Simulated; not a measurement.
# Sc2Cl6, r2SCAN: a self-consistent calculation at fixed positions

Program: an electronic-structure code (development build), plane waves with its own PAW datasets. The cell is a known structure type with other elements put in, at an estimated volume. It was generated, and needn't be a real material.

## Input

Lengths are in Å, energies in eV and positions fractional. Keys for the starting density, mixing and convergence are left out.

```yaml
crystal:
  lattice:
    - [7.26626, 0.0, 0.0]
    - [-3.63313, 6.292768, 0.0]
    - [0.0, 0.0, 4.172684]
  atoms:
    - { symbol: Sc, position: [0.3333, 0.6667, 0.25] }
    - { symbol: Sc, position: [0.6666, 0.3333, 0.75] }
    - { symbol: Cl, position: [0.375, 0.292, 0.25] }
    - { symbol: Cl, position: [0.083, 0.375, 0.75] }
    - { symbol: Cl, position: [0.708, 0.083, 0.25] }
    - { symbol: Cl, position: [0.625, 0.708, 0.75] }
    - { symbol: Cl, position: [0.917, 0.625, 0.25] }
    - { symbol: Cl, position: [0.292, 0.917, 0.75] }
kpoints:
  mp_grid: { grid: [3, 3, 4], shift: [0.0, 0.0, 0.0] }
magnetization:
  spin_polarized: false
scf:
  occupations: { method: fermi_dirac }
  lower_state_search: "off"
hamiltonian:
  pseudopotentials: { kind: paw }
  xc: r2scan
basis:
  ecutwfc: 500
```

## Result

- Free energy: -10798.9289 eV per cell, -1349.8661 eV per atom (its zero depends on the PAW datasets)
- Energy extrapolated to zero smearing: -10798.9289 eV per cell
- Valence electrons: 64
- k-points at the start of the run: 15
- Spin: not polarised

Electrons near each atom are the smooth valence density's integral over a sphere (radii in Å: Sc 1.40, Cl 1.28). The spheres may overlap, only waves up to 11 Å⁻¹ are summed, and the values aren't ionic charges.

| Atom | Electrons |
|---|---|
| Sc 1 | 8.99 |
| Sc 2 | 8.99 |
| Cl 3 | 6.19 |
| Cl 4 | 6.19 |
| Cl 5 | 6.19 |
| Cl 6 | 6.19 |
| Cl 7 | 6.19 |
| Cl 8 | 6.19 |

Long-wave Fourier components of the smooth valence density, as the integral over the cell of the density times exp(-iG·r), in electrons:

| h k l | d, Å | Re | Im |
|---|---|---|---|
| 0 1 0 | 6.293 | -10.3 | 0.00 |
| 1 0 0 | 6.293 | -10.3 | 0.00 |
| 1 -1 0 | 6.293 | -10.3 | 0.00 |
| 1 1 0 | 3.633 | 3.49 | 0.00 |
| 1 -2 0 | 3.633 | 3.49 | 0.00 |
| 2 -1 0 | 3.633 | 3.49 | 0.01 |
| 0 1 1 | 3.478 | 5.37 | 0.00 |
| 0 1 -1 | 3.478 | -5.37 | 0.00 |
| 1 0 1 | 3.478 | -5.37 | 0.00 |
| 1 0 -1 | 3.478 | 5.37 | 0.00 |
| 1 -1 1 | 3.478 | 5.37 | 0.00 |
| 1 -1 -1 | 3.478 | -5.37 | 0.00 |
| 0 2 0 | 3.146 | -8.84 | 0.00 |
| 2 0 0 | 3.146 | -8.83 | 0.00 |

This state isn't known to be the ground state.
